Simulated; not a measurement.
# SmO6MoBa2, PBE +U: a self-consistent calculation at fixed positions

Program: an electronic-structure code (development build), plane waves with its own PAW datasets. The cell is strained, with displaced atoms. It was generated, and needn't be a real material.

## Input

Lengths are in Å, energies in eV and positions fractional. Keys for the starting density, mixing and convergence are left out.

```yaml
crystal:
  lattice:
    - [-0.009222, 6.040435, 0.013157]
    - [6.016336, -0.009222, -0.136923]
    - [3.100717, 3.00627, -4.249991]
  atoms:
    - { symbol: Sm, position: [0.492856, 0.495176, 0.011729], spin: 5.0 }
    - { symbol: O, position: [0.223092, 0.214071, 0.540932] }
    - { symbol: O, position: [0.771364, 0.773579, 0.450928] }
    - { symbol: Mo, position: [0.995792, 0.993533, 0.02969], spin: 2.0 }
    - { symbol: Ba, position: [0.730834, 0.251783, 0.511827] }
    - { symbol: Ba, position: [0.253623, 0.766386, 0.483311] }
    - { symbol: O, position: [0.230719, 0.233783, 0.01677] }
    - { symbol: O, position: [0.233203, 0.761894, 0.001769] }
    - { symbol: O, position: [0.771756, 0.769687, 0.996564] }
    - { symbol: O, position: [0.770687, 0.257662, 0.989854] }
kpoints:
  mp_grid: { grid: [4, 4, 4], shift: [0.5, 0.0, 0.0] }
magnetization:
  spin_polarized: true
scf:
  occupations: { method: fermi_dirac }
hamiltonian:
  pseudopotentials: { kind: paw }
  xc: pbe
  hubbard:
    projectors: all-electron-ortho-atomic
    sites:
      - { species: Mo, l: d, u_eff: 0.91 }
      - { species: Sm, l: f, u_eff: 5.76 }
basis:
  ecutwfc: 420
```

## Result

- Free energy: -28513.5808 eV per cell, -2851.3581 eV per atom (its zero depends on the PAW datasets)
- Energy extrapolated to zero smearing: -28513.5464 eV per cell
- Valence electrons: 86
- k-points at the start of the run: 32
- Spin: collinear
- Total spin moment of the cell: about 6.0 μB

Electrons near each atom are the smooth valence density's integral over a sphere (radii in Å: Sm 1.40, O 0.95, Mo 1.40, Ba 1.40). The spheres may overlap, only waves up to 11 Å⁻¹ are summed, and the values aren't ionic charges. The spin moments are the program's own, from other spheres that don't overlap.

| Atom | Electrons | Spin moment, μB |
|---|---|---|
| Sm 1 | 13.97 | 4.84 |
| O 2 | 5.69 | -0.03 |
| O 3 | 5.82 | -0.01 |
| Mo 4 | 13.46 | 0.40 |
| Ba 5 | 7.36 | 0.01 |
| Ba 6 | 7.36 | 0.01 |
| O 7 | 5.73 | 0.01 |
| O 8 | 5.69 | 0.00 |
| O 9 | 5.67 | 0.00 |
| O 10 | 5.68 | -0.01 |

Long-wave Fourier components of the smooth valence density, as its integral over the cell times exp(-iG·r), in electrons:

| h k l | d, Å | Re | Im |
|---|---|---|---|
| 0 1 1 | 4.992 | 1.09 | -0.90 |
| 1 0 0 | 4.908 | 1.97 | -0.35 |
| 1 0 1 | 4.888 | 1.15 | -1.16 |
| 0 1 0 | 4.780 | 2.46 | 0.02 |
| 1 -1 0 | 4.267 | 20.8 | -1.89 |
| 1 1 1 | 4.255 | 20.7 | -0.23 |
| 0 0 1 | 4.185 | 21.0 | -3.24 |
| 1 -1 -1 | 3.042 | 14.4 | 3.36 |
| 1 1 2 | 3.029 | 14.2 | -3.00 |
| 2 0 1 | 3.020 | 14.3 | 0.96 |
| 0 2 1 | 3.006 | 14.0 | 0.81 |
| 1 1 0 | 2.941 | 14.1 | 0.11 |
| 1 -1 1 | 2.936 | 13.7 | -2.25 |
| 1 -2 -1 | 2.597 | -2.10 | 0.22 |

This state isn't known to be the ground state. An open f shell has many self-consistent states, and a run often ends in a higher one.
